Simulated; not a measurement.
# CO2NH3, PBE: a self-consistent calculation at fixed positions

Program: an electronic-structure code (development build), plane waves with its own PAW datasets. The system is an isolated atom, molecule or cluster in a periodic box.

## Input

Lengths are in Å, energies in eV and positions fractional. Keys for the starting density, mixing and convergence are left out.

```yaml
crystal:
  lattice:
    - [10.511992, 0.0, 0.0]
    - [0.0, 11.672202, 0.0]
    - [0.0, 0.0, 10.620114]
  atoms:
    - { symbol: C, position: [0.428544751, 0.42896515, 0.540637843], spin: 1.0 }
    - { symbol: O, position: [0.4977838, 0.352491546, 0.460238471], spin: 0.0 }
    - { symbol: O, position: [0.512613756, 0.520428399, 0.582659539], spin: 0.0 }
    - { symbol: "N", position: [0.524397385, 0.59110772, 0.480633454], spin: 1.0 }
    - { symbol: H, position: [0.400560278, 0.380048188, 0.623611904], spin: 0.0 }
    - { symbol: H, position: [0.483634966, 0.383568697, 0.376388096], spin: 0.0 }
    - { symbol: H, position: [0.599439722, 0.647508454, 0.503740228], spin: 0.0 }
kpoints:
  mp_grid: { grid: [1, 1, 1], shift: [0.0, 0.0, 0.0] }
magnetization:
  spin_polarized: true
scf:
  occupations: { method: fermi_dirac }
hamiltonian:
  pseudopotentials: { kind: paw }
  xc: pbe
basis:
  ecutwfc: 420
```

## Result

- Free energy: -1811.6060 eV per cell, -258.8009 eV per atom (its zero depends on the PAW datasets)
- Energy extrapolated to zero smearing: -1811.6059 eV per cell
- Valence electrons: 24
- k-points at the start of the run: 1
- Spin: collinear
- Total spin moment of the cell: about 0.0 μB

Electrons near each atom are the smooth valence density's integral over a sphere (radii in Å: C 1.06, O 0.95, N 1.02, H 0.66). The spheres may overlap, only waves up to 11 Å⁻¹ are summed, and the values aren't ionic charges. The spin moments are the program's own, from other spheres that don't overlap.

| Atom | Electrons | Spin moment, μB |
|---|---|---|
| C 1 | 4.43 | 0.16 |
| O 2 | 5.91 | 0.03 |
| O 3 | 5.89 | -0.09 |
| N 4 | 5.15 | -0.20 |
| H 5 | 0.88 | 0.01 |
| H 6 | 1.03 | 0.01 |
| H 7 | 0.91 | 0.00 |

Long-wave Fourier components of the smooth valence density, as its integral over the cell times exp(-iG·r), in electrons:

| h k l | d, Å | Re | Im |
|---|---|---|---|
| 0 1 0 | 11.672 | -18.9 | -3.49 |
| 0 0 1 | 10.620 | -21.6 | 1.83 |
| 1 0 0 | 10.512 | -22.3 | -0.64 |
| 0 1 1 | 7.855 | 16.1 | 0.70 |
| 0 1 -1 | 7.855 | 17.6 | 5.37 |
| 1 1 0 | 7.811 | 15.7 | 3.78 |
| 1 -1 0 | 7.811 | 19.5 | -2.69 |
| 1 0 1 | 7.471 | 20.6 | -1.11 |
| 1 0 -1 | 7.471 | 19.6 | 2.03 |
| 1 1 1 | 6.292 | -13.5 | -1.50 |
| 1 1 -1 | 6.292 | -14.5 | -5.03 |
| 1 -1 1 | 6.292 | -18.6 | 4.85 |
| 1 -1 -1 | 6.292 | -16.2 | 0.00 |
| 0 2 0 | 5.836 | 7.63 | 3.19 |

This state isn't known to be the ground state.
